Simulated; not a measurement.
# HgEr, PBEsol: a self-consistent calculation at fixed positions

Program: an electronic-structure code (development build), plane waves with its own PAW datasets. The cell is a known structure type with other elements put in, then strained and with its atoms displaced. It was generated, and needn't be a real material.

## Input

Lengths are in Å, energies in eV and positions fractional. Keys for the starting density, mixing and convergence are left out.

```yaml
crystal:
  lattice:
    - [3.728272, -0.026899, -0.017321]
    - [-0.026899, 3.713948, 0.06978]
    - [-0.017321, 0.06978, 3.701578]
  atoms:
    - { symbol: Hg, position: [0.170622, 0.041652, 0.983987] }
    - { symbol: Er, position: [0.567568, 0.529796, 0.450534] }
kpoints:
  mp_grid: { grid: [5, 5, 5], shift: [0.5, 0.0, 0.5] }
magnetization:
  spin_polarized: false
scf:
  occupations: { method: fermi_dirac }
  lower_state_search: "off"
hamiltonian:
  pseudopotentials: { kind: paw }
  xc: pbesol
basis:
  ecutwfc: 420
```

## Result

- Free energy: -25641.6478 eV per cell, -12820.8239 eV per atom (its zero depends on the PAW datasets)
- Energy extrapolated to zero smearing: -25641.3695 eV per cell
- Valence electrons: 42
- k-points at the start of the run: 63
- Spin: not polarised

Electrons near each atom are the smooth valence density's integral over a sphere (radii in Å: Hg 1.40, Er 1.40). The spheres may overlap, only waves up to 11 Å⁻¹ are summed, and the values aren't ionic charges.

| Atom | Electrons |
|---|---|
| Hg 1 | 18.70 |
| Er 2 | 20.02 |

Long-wave Fourier components of the smooth valence density, as the integral over the cell of the density times exp(-iG·r), in electrons:

| h k l | d, Å | Re | Im |
|---|---|---|---|
| 1 0 0 | 3.728 | -8.01 | -6.08 |
| 0 1 0 | 3.712 | -2.04 | -0.72 |
| 0 0 1 | 3.700 | -1.11 | -3.56 |
| 0 1 1 | 2.671 | 24.4 | -0.14 |
| 1 -1 0 | 2.649 | 20.6 | -11.2 |
| 1 0 -1 | 2.638 | 14.2 | -19.1 |
| 1 0 1 | 2.614 | 19.3 | -10.5 |
| 1 1 0 | 2.612 | 13.4 | -18.2 |
| 0 1 -1 | 2.572 | 21.5 | -10.0 |
| 1 -1 -1 | 2.188 | -4.37 | -0.99 |
| 1 1 1 | 2.154 | -7.90 | -4.76 |
| 1 -1 1 | 2.121 | -4.67 | -6.28 |
| 1 1 -1 | 2.114 | -5.51 | 0.51 |
| 2 0 0 | 1.864 | 2.51 | -12.8 |

This state isn't known to be the ground state. Spin polarisation was switched off, and a magnetic state may lie much lower.
